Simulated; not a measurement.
# O6Cr2, HSE06: a self-consistent calculation at fixed positions

Program: an electronic-structure code (development build), plane waves with its own PAW datasets. The cell is strained, with displaced atoms. It was generated, and needn't be a real material.

## Input

Lengths are in Å, energies in eV and positions fractional. Keys for the starting density, mixing and convergence are left out.

```yaml
crystal:
  lattice:
    - [2.32704821, 4.15316673, 0.02827754]
    - [2.51649136, -4.25919024, -0.08137406]
    - [0.06367369, -0.07359228, -5.69950699]
  atoms:
    - { symbol: O, position: [0.13781967, 0.44797973, 0.76985029] }
    - { symbol: O, position: [0.450921, 0.1704872, 0.27491724] }
    - { symbol: Cr, position: [0.91705923, 0.11381154, 0.76429526] }
    - { symbol: Cr, position: [0.0748262, 0.88892985, 0.25556129] }
    - { symbol: O, position: [0.89729787, 0.88851415, 0.02042589] }
    - { symbol: O, position: [0.90069635, 0.89470324, 0.49323452] }
    - { symbol: O, position: [0.65425921, 0.200399, 0.74125777] }
    - { symbol: O, position: [0.22064919, 0.67589884, 0.24166085] }
kpoints:
  mp_grid: { grid: [3, 3, 2], shift: [0, 0, 0] }
magnetization:
  spin_polarized: false
scf:
  occupations: { method: fermi_dirac }
hamiltonian:
  pseudopotentials: { kind: paw }
  xc: hse06
basis:
  ecutwfc: 420
```

## Result

The hybrid ran on the mesh above. Its free energy and density were then corrected to a 5×4×3 mesh, by adding the change that a PBE run showed between the two meshes.

- Free energy: -10147.6913 eV per cell, -1268.4614 eV per atom (its zero depends on the PAW datasets)
- Valence electrons: 64
- k-points at the start of the run: 10
- Spin: not polarised

Electrons near each atom are the smooth valence density's integral over a sphere (radii in Å: O 0.95, Cr 1.40). The spheres may overlap, only waves up to 11 Å⁻¹ are summed, and the values aren't ionic charges.

| Atom | Electrons |
|---|---|
| O 1 | 5.93 |
| O 2 | 5.64 |
| Cr 3 | 17.11 |
| Cr 4 | 17.86 |
| O 5 | 5.95 |
| O 6 | 5.85 |
| O 7 | 5.78 |
| O 8 | 5.78 |

Long-wave Fourier components of the smooth valence density, as its integral over the cell times exp(-iG·r), in electrons:

| h k l | d, Å | Re | Im |
|---|---|---|---|
| 0 0 1 | 5.697 | 0.38 | -1.21 |
| 0 1 0 | 4.276 | 21.5 | -0.06 |
| 1 -1 0 | 4.202 | 5.35 | -0.62 |
| 1 0 0 | 4.116 | 23.5 | 0.27 |
| 0 1 1 | 3.473 | 18.6 | -3.70 |
| 1 -1 -1 | 3.423 | 24.7 | 4.74 |
| 0 1 -1 | 3.369 | -20.1 | 4.14 |
| 1 0 1 | 3.345 | -13.6 | 3.03 |
| 1 -1 1 | 3.342 | -24.3 | 0.21 |
| 1 0 -1 | 3.327 | 16.8 | -3.08 |
| 0 0 2 | 2.849 | -25.6 | 2.92 |
| 1 -2 0 | 2.472 | 5.88 | -12.4 |
| 1 1 0 | 2.420 | 16.5 | 17.2 |
| 0 1 2 | 2.406 | -1.44 | 10.0 |

This state isn't known to be the ground state.
